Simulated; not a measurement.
# Cu2Si2Ho2, PBE: a self-consistent calculation at fixed positions

Program: an electronic-structure code (development build), plane waves with its own PAW datasets. The cell is strained, with displaced atoms. It was generated, and needn't be a real material.

## Input

Lengths are in Å, energies in eV and positions fractional. Keys for the starting density, mixing and convergence are left out.

```yaml
crystal:
  lattice:
    - [4.255124, 0.042152, 0.043245]
    - [-2.091057, 3.646026, -0.061591]
    - [0.076884, -0.082051, 7.025403]
  atoms:
    - { symbol: Cu, position: [0.354492, 0.670016, 0.211346] }
    - { symbol: Cu, position: [0.595609, 0.319426, 0.769286] }
    - { symbol: Si, position: [0.339999, 0.668117, 0.764552] }
    - { symbol: Si, position: [0.707299, 0.351352, 0.220602] }
    - { symbol: Ho, position: [0.987454, 0.051271, 0.988811] }
    - { symbol: Ho, position: [0.079588, 0.996501, 0.501244] }
kpoints:
  mp_grid: { grid: [5, 5, 3], shift: [0.5, 0.5, 0.5] }
magnetization:
  spin_polarized: false
scf:
  occupations: { method: fermi_dirac }
  lower_state_search: "off"
hamiltonian:
  pseudopotentials: { kind: paw }
  xc: pbe
basis:
  ecutwfc: 420
```

## Result

- Free energy: -37158.3140 eV per cell, -6193.0523 eV per atom (its zero depends on the PAW datasets)
- Energy extrapolated to zero smearing: -37157.6392 eV per cell
- Valence electrons: 88
- k-points at the start of the run: 38
- Spin: not polarised

Electrons near each atom are the smooth valence density's integral over a sphere (radii in Å: Cu 1.40, Si 1.40, Ho 1.40). The spheres may overlap, only waves up to 11 Å⁻¹ are summed, and the values aren't ionic charges.

| Atom | Electrons |
|---|---|
| Cu 1 | 18.73 |
| Cu 2 | 18.86 |
| Si 3 | 3.52 |
| Si 4 | 3.45 |
| Ho 5 | 19.17 |
| Ho 6 | 18.96 |

Long-wave Fourier components of the smooth valence density, as its integral over the cell times exp(-iG·r), in electrons:

| h k l | d, Å | Re | Im |
|---|---|---|---|
| 0 0 1 | 7.023 | 7.38 | 1.93 |
| 1 0 0 | 3.712 | 4.73 | -9.59 |
| 0 1 0 | 3.666 | 13.7 | -4.90 |
| 1 -1 0 | 3.647 | 16.5 | -2.56 |
| 0 0 2 | 3.511 | -2.10 | -1.97 |
| 1 0 1 | 3.292 | -19.8 | 3.62 |
| 0 1 -1 | 3.281 | -28.0 | -5.38 |
| 1 -1 1 | 3.277 | 24.4 | 18.9 |
| 1 0 -1 | 3.272 | 15.4 | 9.03 |
| 0 1 1 | 3.220 | 20.9 | -1.48 |
| 1 -1 -1 | 3.198 | -26.7 | 9.43 |
| 1 -1 2 | 2.568 | 36.8 | 4.06 |
| 0 1 -2 | 2.565 | 26.6 | -5.29 |
| 1 0 2 | 2.560 | 34.2 | -0.14 |

This state isn't known to be the ground state.
